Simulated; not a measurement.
# Ti10Rh2Sb4, r2SCAN: a self-consistent calculation at fixed positions

Program: an electronic-structure code (development build), plane waves with its own PAW datasets. The cell is a slab in vacuum. It was generated, and needn't be a real material.

## Input

Lengths are in Å, energies in eV and positions fractional. Keys for the starting density, mixing and convergence are left out.

```yaml
crystal:
  lattice:
    - [8.03351, 0.0, 0.0]
    - [-0.921791, -7.985306, 0.0]
    - [0.0, 0.0, 21.32299771]
  atoms:
    - { symbol: Ti, position: [0.255528, 0.918912, 0.40598874] }
    - { symbol: Ti, position: [0.653934, 0.932265, 0.60136937] }
    - { symbol: Ti, position: [0.600242, 0.281266, 0.54300375] }
    - { symbol: Ti, position: [0.976019, 0.426855, 0.58009383] }
    - { symbol: Ti, position: [0.824557, 0.368274, 0.44358698] }
    - { symbol: Ti, position: [0.684747, 0.956966, 0.45546725] }
    - { symbol: Ti, position: [0.97285, 0.811555, 0.51791317] }
    - { symbol: Ti, position: [0.200716, 0.229205, 0.49304165] }
    - { symbol: Ti, position: [0.33762, 0.66763, 0.52765791] }
    - { symbol: Ti, position: [0.470439, 0.500403, 0.40953329] }
    - { symbol: Rh, position: [0.973708, 0.029526, 0.41354356] }
    - { symbol: Rh, position: [0.842601, 0.152852, 0.52730472] }
    - { symbol: Sb, position: [0.719368, 0.608065, 0.49761374] }
    - { symbol: Sb, position: [0.458114, 0.203171, 0.39863063] }
    - { symbol: Sb, position: [0.129391, 0.52805, 0.43683466] }
    - { symbol: Sb, position: [0.291896, 0.96074, 0.55604642] }
kpoints:
  mp_grid: { grid: [3, 3, 1], shift: [0.0, 0.0, 0.0] }
magnetization:
  spin_polarized: false
scf:
  occupations: { method: fermi_dirac, width: 0.0135 }
  lower_state_search: "off"
hamiltonian:
  pseudopotentials: { kind: paw }
  xc: r2scan
efield:
  axis: 3
  dipole_correction: true
basis:
  ecutwfc: 500
```

## Result

- Free energy: -63860.2139 eV per cell, -3991.2634 eV per atom (its zero depends on the PAW datasets)
- Energy extrapolated to zero smearing: -63860.2061 eV per cell
- Valence electrons: 214
- k-points at the start of the run: 5
- Spin: not polarised

Electrons near each atom are the smooth valence density's integral over a sphere (radii in Å: Ti 1.40, Rh 1.40, Sb 1.40). The spheres may overlap, only waves up to 11 Å⁻¹ are summed, and the values aren't ionic charges.

| Atom | Electrons |
|---|---|
| Ti 1 | 10.63 |
| Ti 2 | 10.48 |
| Ti 3 | 10.77 |
| Ti 4 | 10.50 |
| Ti 5 | 10.97 |
| Ti 6 | 10.76 |
| Ti 7 | 10.71 |
| Ti 8 | 10.65 |
| Ti 9 | 10.68 |
| Ti 10 | 10.82 |
| Rh 11 | 16.19 |
| Rh 12 | 16.51 |
| Sb 13 | 13.43 |
| Sb 14 | 13.36 |
| Sb 15 | 13.29 |
| Sb 16 | 13.28 |

Long-wave Fourier components of the smooth valence density, as its integral over the cell times exp(-iG·r), in electrons:

| h k l | d, Å | Re | Im |
|---|---|---|---|
| 0 0 1 | 21.323 | -194 | -17.1 |
| 0 0 2 | 10.662 | 143 | 26.5 |
| 0 1 0 | 7.985 | 17.8 | -16.9 |
| 1 0 0 | 7.981 | 8.06 | 8.51 |
| 0 1 1 | 7.478 | -21.2 | 15.8 |
| 0 1 -1 | 7.478 | -7.31 | 13.1 |
| 1 0 1 | 7.474 | -19.3 | -8.20 |
| 1 0 -1 | 7.474 | 0.32 | -10.4 |
| 0 0 3 | 7.108 | -77.2 | -24.3 |
| 0 1 2 | 6.391 | 15.7 | -11.5 |
| 0 1 -2 | 6.391 | -5.08 | -5.02 |
| 1 0 2 | 6.389 | 27.2 | 10.6 |
| 1 0 -2 | 6.389 | -2.07 | 11.9 |
| 1 -1 0 | 5.999 | -10.4 | 0.74 |

This state isn't known to be the ground state.
